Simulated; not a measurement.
# Na2S4Sb2, a composed functional: a self-consistent calculation at fixed positions

Program: an electronic-structure code (development build), plane waves with its own PAW datasets. The cell is strained, with displaced atoms. It was generated, and needn't be a real material.

## Input

Lengths are in Å, energies in eV and positions fractional. Keys for the starting density, mixing and convergence are left out.

```yaml
crystal:
  lattice:
    - [5.656334, 0.043198, 0.076096]
    - [0.036266, 5.909881, 0.054027]
    - [-2.586657, -2.733255, 5.724235]
  atoms:
    - { symbol: Na, position: [0.323304, 0.628347, 0.68804] }
    - { symbol: Na, position: [0.664785, 0.321609, 0.286654] }
    - { symbol: S, position: [0.317417, 0.07337, 0.735611] }
    - { symbol: S, position: [0.766931, 0.819797, 0.250315] }
    - { symbol: Sb, position: [0.135088, 0.898295, 0.263275] }
    - { symbol: Sb, position: [0.903838, 0.027524, 0.744395] }
    - { symbol: S, position: [0.122465, 0.319918, 0.236334] }
    - { symbol: S, position: [0.830459, 0.65824, 0.736287] }
kpoints:
  mp_grid: { grid: [2, 2, 2], shift: [0, 0, 0] }
magnetization:
  spin_polarized: false
scf:
  occupations: { method: gaussian, width: 0.2693 }
hamiltonian:
  pseudopotentials: { kind: paw }
  xc: { exchange: pbesol, correlation: pbesol, exx: { coeff: 0.137 } }
basis:
  ecutwfc: 420
```

## Result

The hybrid ran on the mesh above. Its free energy and density were then corrected to a 4×4×3 mesh, by adding the change that a PBEsol run showed between the two meshes.

- Free energy: -19354.6958 eV per cell, -2419.3370 eV per atom (its zero depends on the PAW datasets)
- Valence electrons: 72
- k-points at the start of the run: 8
- Spin: not polarised

Electrons near each atom are the smooth valence density's integral over a sphere (radii in Å: Na 1.40, S 1.32, Sb 1.40). The spheres may overlap, only waves up to 11 Å⁻¹ are summed, and the values aren't ionic charges.

| Atom | Electrons |
|---|---|
| Na 1 | 8.37 |
| Na 2 | 8.27 |
| S 3 | 5.36 |
| S 4 | 5.57 |
| Sb 5 | 13.25 |
| Sb 6 | 13.21 |
| S 7 | 5.27 |
| S 8 | 5.48 |

Long-wave Fourier components of the smooth valence density, as the integral over the cell of the density times exp(-iG·r), in electrons:

| h k l | d, Å | Re | Im |
|---|---|---|---|
| 0 0 1 | 5.783 | -6.82 | -0.38 |
| 0 1 0 | 5.368 | 14.6 | 5.62 |
| 1 0 0 | 5.194 | 14.6 | -1.23 |
| 0 1 -1 | 5.153 | 5.95 | -3.74 |
| 1 0 -1 | 4.963 | 2.62 | 2.16 |
| 1 1 -1 | 4.103 | -0.49 | 0.44 |
| 1 -1 0 | 4.058 | 8.79 | -4.69 |
| 1 1 0 | 3.475 | 20.5 | 2.96 |
| 1 -1 1 | 3.333 | -16.7 | 5.30 |
| 1 -1 -1 | 3.311 | 19.4 | -5.00 |
| 0 1 1 | 3.305 | -3.30 | 0.06 |
| 1 0 1 | 3.273 | 1.34 | 1.10 |
| 1 1 -2 | 3.230 | -18.9 | -3.08 |
| 0 1 -2 | 3.155 | -16.3 | -5.54 |

This state isn't known to be the ground state.
